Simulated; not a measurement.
# Rh3Cr3As2, PBE: a self-consistent calculation at fixed positions

Program: an electronic-structure code (development build), plane waves with its own PAW datasets. The cell is a crystal's, with a point defect. It was generated, and needn't be a real material.

## Input

Lengths are in Å, energies in eV and positions fractional. Keys for the starting density, mixing and convergence are left out.

```yaml
crystal:
  lattice:
    - [6.331223, -0.045096, 0.016897]
    - [-3.204666, 5.434668, -0.14108]
    - [0.009841, -0.089193, 3.771648]
  atoms:
    - { symbol: Rh, position: [0.267907, 0.001148, 0.004971] }
    - { symbol: Rh, position: [0.737616, 0.733592, 0.004467] }
    - { symbol: Rh, position: [0.018152, 0.277855, 0.017109] }
    - { symbol: Cr, position: [0.606285, 0.011759, 0.516022] }
    - { symbol: Cr, position: [0.371385, 0.385769, 0.468273] }
    - { symbol: Cr, position: [0.989078, 0.567109, 0.500768] }
    - { symbol: As, position: [0.992436, 0.005879, 0.511176] }
    - { symbol: As, position: [0.697304, 0.366571, 0.993697] }
kpoints:
  mp_grid: { grid: [4, 4, 5], shift: [0.5, 0.5, 0.0] }
magnetization:
  spin_polarized: false
scf:
  occupations: { method: gaussian, width: 0.1706 }
  lower_state_search: "off"
hamiltonian:
  pseudopotentials: { kind: paw }
  xc: pbe
basis:
  ecutwfc: 420
```

## Result

- Free energy: -39050.6185 eV per cell, -4881.3273 eV per atom (its zero depends on the PAW datasets)
- Energy extrapolated to zero smearing: -39050.5038 eV per cell
- Valence electrons: 123
- k-points at the start of the run: 40
- Spin: not polarised

Electrons near each atom are the smooth valence density's integral over a sphere (radii in Å: Rh 1.40, Cr 1.40, As 1.40). The spheres may overlap, only waves up to 11 Å⁻¹ are summed, and the values aren't ionic charges.

| Atom | Electrons |
|---|---|
| Rh 1 | 16.25 |
| Rh 2 | 16.49 |
| Rh 3 | 16.47 |
| Cr 4 | 13.09 |
| Cr 5 | 13.18 |
| Cr 6 | 13.23 |
| As 7 | 14.68 |
| As 8 | 14.78 |

Long-wave Fourier components of the smooth valence density, as its integral over the cell times exp(-iG·r), in electrons:

| h k l | d, Å | Re | Im |
|---|---|---|---|
| 1 -1 0 | 5.497 | 10.1 | -8.38 |
| 1 0 0 | 5.430 | 14.7 | 10.8 |
| 0 1 0 | 5.407 | 6.67 | -14.0 |
| 0 0 1 | 3.768 | 5.93 | -1.84 |
| 2 -1 0 | 3.165 | -1.65 | 2.33 |
| 0 1 -1 | 3.164 | -1.13 | -6.88 |
| 1 -2 0 | 3.152 | -3.21 | -3.12 |
| 1 -1 1 | 3.150 | 1.78 | -14.3 |
| 1 0 -1 | 3.125 | 2.13 | 8.15 |
| 1 1 0 | 3.114 | -11.3 | -8.17 |
| 1 -1 -1 | 3.068 | 0.17 | -9.28 |
| 1 0 1 | 3.067 | -3.04 | 8.18 |
| 0 1 1 | 3.024 | -4.59 | -1.35 |
| 2 -2 0 | 2.749 | 11.4 | 10.6 |

This state isn't known to be the ground state.
